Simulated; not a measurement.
# O6Tl6F2C2, a composed functional: a self-consistent calculation at fixed positions

Program: an electronic-structure code (development build), plane waves with its own PAW datasets. The cell is disordered. It was generated, and needn't be a real material.

## Input

Lengths are in Å, energies in eV and positions fractional. Keys for the starting density, mixing and convergence are left out.

```yaml
crystal:
  lattice:
    - [6.824383, 1.037372, -0.628188]
    - [0.340137, 6.79809, 0.153568]
    - [1.025009, 0.290916, 7.059974]
  atoms:
    - { symbol: O, position: [0.040764, 0.022598, 0.847253] }
    - { symbol: O, position: [0.846324, 0.597496, 0.021314] }
    - { symbol: O, position: [0.734522, 0.601532, 0.61018] }
    - { symbol: O, position: [0.790982, 0.255199, 0.972737] }
    - { symbol: O, position: [0.512314, 0.326911, 0.568118] }
    - { symbol: O, position: [0.171755, 0.479525, 0.58858] }
    - { symbol: Tl, position: [0.16344, 0.885086, 0.202621] }
    - { symbol: Tl, position: [0.400432, 0.598461, 0.84936] }
    - { symbol: Tl, position: [0.271957, 0.350533, 0.228353] }
    - { symbol: Tl, position: [0.660575, 0.960152, 0.787478] }
    - { symbol: F, position: [0.293788, 0.132844, 0.916924] }
    - { symbol: F, position: [0.837613, 0.588946, 0.321043] }
    - { symbol: C, position: [0.448434, 0.724455, 0.468349] }
    - { symbol: C, position: [0.109275, 0.818124, 0.603346] }
    - { symbol: Tl, position: [0.666992, 0.979431, 0.254177] }
    - { symbol: Tl, position: [0.921786, 0.225125, 0.510843] }
kpoints:
  mp_grid: { grid: [3, 3, 3], shift: [0.5, 0.5, 0.5] }
magnetization:
  spin_polarized: false
scf:
  occupations: { method: fermi_dirac }
  lower_state_search: "off"
hamiltonian:
  pseudopotentials: { kind: paw }
  xc:
    exchange: { pbe: { weight: 1.0, kappa: 0.963, mu: 0.1688 } }
    correlation: { pbe: { weight: 1.0, beta: 0.0895 } }
basis:
  ecutwfc: 420
```

## Result

- Free energy: -73529.6843 eV per cell, -4595.6053 eV per atom (its zero depends on the PAW datasets)
- Energy extrapolated to zero smearing: -73529.4547 eV per cell
- Valence electrons: 136
- k-points at the start of the run: 14
- Spin: not polarised

Electrons near each atom are the smooth valence density's integral over a sphere (radii in Å: O 0.95, Tl 1.40, F 0.96, C 1.06). The spheres may overlap, only waves up to 11 Å⁻¹ are summed, and the values aren't ionic charges.

| Atom | Electrons |
|---|---|
| O 1 | 5.21 |
| O 2 | 5.16 |
| O 3 | 5.21 |
| O 4 | 5.18 |
| O 5 | 5.24 |
| O 6 | 5.22 |
| Tl 7 | 11.11 |
| Tl 8 | 11.10 |
| Tl 9 | 11.11 |
| Tl 10 | 11.07 |
| F 11 | 6.55 |
| F 12 | 6.49 |
| C 13 | 2.92 |
| C 14 | 2.91 |
| Tl 15 | 11.11 |
| Tl 16 | 11.08 |

Long-wave Fourier components of the smooth valence density, as its integral over the cell times exp(-iG·r), in electrons:

| h k l | d, Å | Re | Im |
|---|---|---|---|
| 0 0 1 | 7.115 | -0.68 | 0.48 |
| 1 0 0 | 6.789 | 1.27 | 3.00 |
| 0 1 0 | 6.663 | 3.74 | -2.46 |
| 1 1 0 | 5.295 | -0.04 | 2.71 |
| 1 0 1 | 5.026 | -8.91 | -15.8 |
| 0 1 1 | 5.016 | 11.2 | 1.37 |
| 1 0 -1 | 4.805 | -0.48 | 1.60 |
| 0 1 -1 | 4.724 | 11.2 | 5.00 |
| 1 1 1 | 4.427 | 2.44 | 12.3 |
| 1 -1 0 | 4.353 | 6.06 | 10.1 |
| 1 1 -1 | 4.089 | -4.00 | -11.3 |
| 1 -1 -1 | 3.731 | 13.6 | -10.0 |
| 1 -1 1 | 3.696 | -6.93 | -3.59 |
| 0 0 2 | 3.558 | -8.14 | 4.60 |

This state isn't known to be the ground state.
